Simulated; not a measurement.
# CH2F, r2SCAN: a self-consistent calculation at fixed positions

Program: an electronic-structure code (development build), plane waves with its own PAW datasets. The system is an isolated atom, molecule or cluster in a periodic box.

## Input

Lengths are in Å, energies in eV and positions fractional. Keys for the starting density, mixing and convergence are left out.

```yaml
crystal:
  lattice:
    - [9.903116, 0.0, 0.0]
    - [0.0, 9.082882, 0.0]
    - [0.0, 0.0, 9.630997]
  atoms:
    - { symbol: C, position: [0.47035333, 0.484878559, 0.497609185], spin: 1.0 }
    - { symbol: H, position: [0.490781996, 0.561313024, 0.580619414] }
    - { symbol: F, position: [0.588070215, 0.438686976, 0.441289104] }
    - { symbol: H, position: [0.411929785, 0.532135976, 0.419380586] }
kpoints:
  mp_grid: { grid: [1, 1, 1], shift: [0.0, 0.0, 0.0] }
magnetization:
  spin_polarized: true
scf:
  occupations: { method: fermi_dirac }
hamiltonian:
  pseudopotentials: { kind: paw }
  xc: r2scan
basis:
  ecutwfc: 500
```

## Result

- Free energy: -1090.9114 eV per cell, -272.7278 eV per atom (its zero depends on the PAW datasets)
- Energy extrapolated to zero smearing: -1090.9114 eV per cell
- Valence electrons: 13
- k-points at the start of the run: 1
- Spin: collinear
- Total spin moment of the cell: about 1.0 μB

Electrons near each atom are the smooth valence density's integral over a sphere (radii in Å: C 1.06, H 0.66, F 0.96). The spheres may overlap, only waves up to 11 Å⁻¹ are summed, and the values aren't ionic charges. The spin moments are the program's own, from other spheres that don't overlap.

| Atom | Electrons | Spin moment, μB |
|---|---|---|
| C 1 | 4.60 | 0.16 |
| H 2 | 0.90 | 0.00 |
| F 3 | 6.85 | 0.09 |
| H 4 | 0.95 | 0.00 |

Long-wave Fourier components of the smooth valence density, as its integral over the cell times exp(-iG·r), in electrons:

| h k l | d, Å | Re | Im |
|---|---|---|---|
| 1 0 0 | 9.903 | -11.3 | 2.42 |
| 0 0 1 | 9.631 | -11.8 | -2.55 |
| 0 1 0 | 9.083 | -11.8 | -2.48 |
| 1 0 1 | 6.904 | 11.3 | -0.14 |
| 1 0 -1 | 6.904 | 9.15 | -4.24 |
| 1 1 0 | 6.694 | 11.6 | -0.09 |
| 1 -1 0 | 6.694 | 8.90 | -4.16 |
| 0 1 1 | 6.608 | 9.77 | 4.59 |
| 0 1 -1 | 6.608 | 11.7 | -0.02 |
| 1 1 1 | 5.497 | -10.7 | -2.31 |
| 1 1 -1 | 5.497 | -10.4 | 2.41 |
| 1 -1 1 | 5.497 | -9.92 | 2.44 |
| 1 -1 -1 | 5.497 | -6.30 | 5.16 |
| 2 0 0 | 4.952 | 6.97 | -3.71 |

This state isn't known to be the ground state.
